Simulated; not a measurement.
# S8Au2F2, r2SCAN: a self-consistent calculation at fixed positions

Program: an electronic-structure code (development build), plane waves with its own PAW datasets. The cell is a known structure type with other elements put in, at an estimated volume. It was generated, and needn't be a real material.

## Input

Lengths are in Å, energies in eV and positions fractional. Keys for the starting density, mixing and convergence are left out.

```yaml
crystal:
  lattice:
    - [5.810606, 0.0, 0.0]
    - [1.275966, 6.746398, 0.0]
    - [0.334423, 1.594696, 7.784259]
  atoms:
    - { symbol: S, position: [0.4193, 0.2515, 0.3655] }
    - { symbol: S, position: [0.5807, 0.7485, 0.6345] }
    - { symbol: S, position: [0.0459, 0.024, 0.7058] }
    - { symbol: S, position: [0.9541, 0.976, 0.2942] }
    - { symbol: S, position: [0.1641, 0.5255, 0.668] }
    - { symbol: S, position: [0.8359, 0.4745, 0.332] }
    - { symbol: Au, position: [0.0, 0.0, 0.0] }
    - { symbol: Au, position: [0.5, 0.5, 0.5] }
    - { symbol: S, position: [0.7172, 0.2905, 0.985] }
    - { symbol: S, position: [0.2828, 0.7095, 0.015] }
    - { symbol: F, position: [0.7331, 0.2487, 0.2456] }
    - { symbol: F, position: [0.2669, 0.7513, 0.7544] }
kpoints:
  mp_grid: { grid: [3, 3, 3], shift: [0.5, 0.5, 0.0] }
magnetization:
  spin_polarized: false
scf:
  occupations: { method: cold, width: 0.0312 }
  lower_state_search: "off"
hamiltonian:
  pseudopotentials: { kind: paw }
  xc: r2scan
basis:
  ecutwfc: 500
```

## Result

- Free energy: -35176.2970 eV per cell, -2931.3581 eV per atom (its zero depends on the PAW datasets)
- Energy extrapolated to zero smearing: -35176.2966 eV per cell
- Valence electrons: 100
- k-points at the start of the run: 14
- Spin: not polarised

Electrons near each atom are the smooth valence density's integral over a sphere (radii in Å: S 1.32, Au 1.40, F 0.96). The spheres may overlap, only waves up to 11 Å⁻¹ are summed, and the values aren't ionic charges.

| Atom | Electrons |
|---|---|
| S 1 | 5.09 |
| S 2 | 5.09 |
| S 3 | 5.10 |
| S 4 | 5.10 |
| S 5 | 5.09 |
| S 6 | 5.09 |
| Au 7 | 18.13 |
| Au 8 | 18.14 |
| S 9 | 5.09 |
| S 10 | 5.09 |
| F 11 | 6.66 |
| F 12 | 6.66 |

Long-wave Fourier components of the smooth valence density, as its integral over the cell times exp(-iG·r), in electrons:

| h k l | d, Å | Re | Im |
|---|---|---|---|
| 0 0 1 | 7.784 | -4.09 | 0.00 |
| 0 1 0 | 6.609 | -2.43 | 0.00 |
| 1 0 0 | 5.709 | 2.29 | 0.00 |
| 0 1 1 | 5.626 | 13.4 | 0.00 |
| 1 1 0 | 4.769 | 51.5 | 0.00 |
| 1 0 1 | 4.613 | 45.9 | 0.00 |
| 0 1 -1 | 4.603 | 47.4 | 0.00 |
| 1 0 -1 | 4.595 | 12.4 | 0.00 |
| 1 1 1 | 4.365 | 13.5 | 0.00 |
| 1 -1 0 | 3.978 | 16.4 | 0.00 |
| 0 0 2 | 3.892 | 13.1 | 0.00 |
| 1 1 -1 | 3.822 | 5.72 | 0.00 |
| 1 -1 -1 | 3.725 | 0.51 | 0.00 |
| 0 1 2 | 3.693 | 3.66 | 0.00 |

This state isn't known to be the ground state.
